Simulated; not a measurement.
# KF, a composed functional: a self-consistent calculation at fixed positions

Program: an electronic-structure code (development build), plane waves with its own PAW datasets. The cell is strained, with displaced atoms. It was generated, and needn't be a real material.

## Input

Lengths are in Å, energies in eV and positions fractional. Keys for the starting density, mixing and convergence are left out.

```yaml
crystal:
  lattice:
    - [0.010088, 2.646104, 2.742918]
    - [2.729525, -0.01036, 2.763366]
    - [2.741334, 2.678361, -0.022169]
  atoms:
    - { symbol: K, position: [0.998738, 0.015478, 0.966133] }
    - { symbol: F, position: [0.507475, 0.475761, 0.536141] }
kpoints:
  mp_grid: { grid: [6, 6, 6], shift: [0.0, 0.5, 0.5] }
magnetization:
  spin_polarized: false
scf:
  occupations: { method: cold, width: 0.0273 }
  lower_state_search: "off"
hamiltonian:
  pseudopotentials: { kind: paw }
  xc: { exchange: { b88: 0.45, rpw86: 0.55 }, correlation: lyp }
basis:
  ecutwfc: 420
```

## Result

- Free energy: -2367.5307 eV per cell, -1183.7654 eV per atom (its zero depends on the PAW datasets)
- Energy extrapolated to zero smearing: -2367.5307 eV per cell
- Valence electrons: 16
- k-points at the start of the run: 108
- Spin: not polarised

Electrons near each atom are the smooth valence density's integral over a sphere (radii in Å: K 1.40, F 0.96). The spheres may overlap, only waves up to 11 Å⁻¹ are summed, and the values aren't ionic charges.

| Atom | Electrons |
|---|---|
| K 1 | 7.86 |
| F 2 | 6.67 |

Long-wave Fourier components of the smooth valence density, as its integral over the cell times exp(-iG·r), in electrons:

| h k l | d, Å | Re | Im |
|---|---|---|---|
| 0 0 1 | 3.166 | -0.40 | 2.41 |
| 0 1 0 | 3.148 | -0.40 | -1.38 |
| 1 1 1 | 3.132 | -0.45 | 1.34 |
| 1 0 0 | 3.116 | -0.45 | 0.30 |
| 1 1 0 | 2.764 | 9.97 | 0.14 |
| 0 1 1 | 2.730 | 9.87 | 0.14 |
| 1 0 1 | 2.667 | 9.41 | -0.43 |
| 1 0 -1 | 1.943 | 6.49 | 0.13 |
| 1 2 1 | 1.942 | 6.60 | 0.19 |
| 0 1 -1 | 1.935 | 6.16 | 0.58 |
| 1 1 2 | 1.916 | 6.09 | -0.41 |
| 2 1 1 | 1.904 | 6.33 | -0.29 |
| 1 -1 0 | 1.900 | 6.29 | -0.47 |
| 1 1 -1 | 1.668 | -1.09 | -1.59 |

This state isn't known to be the ground state.
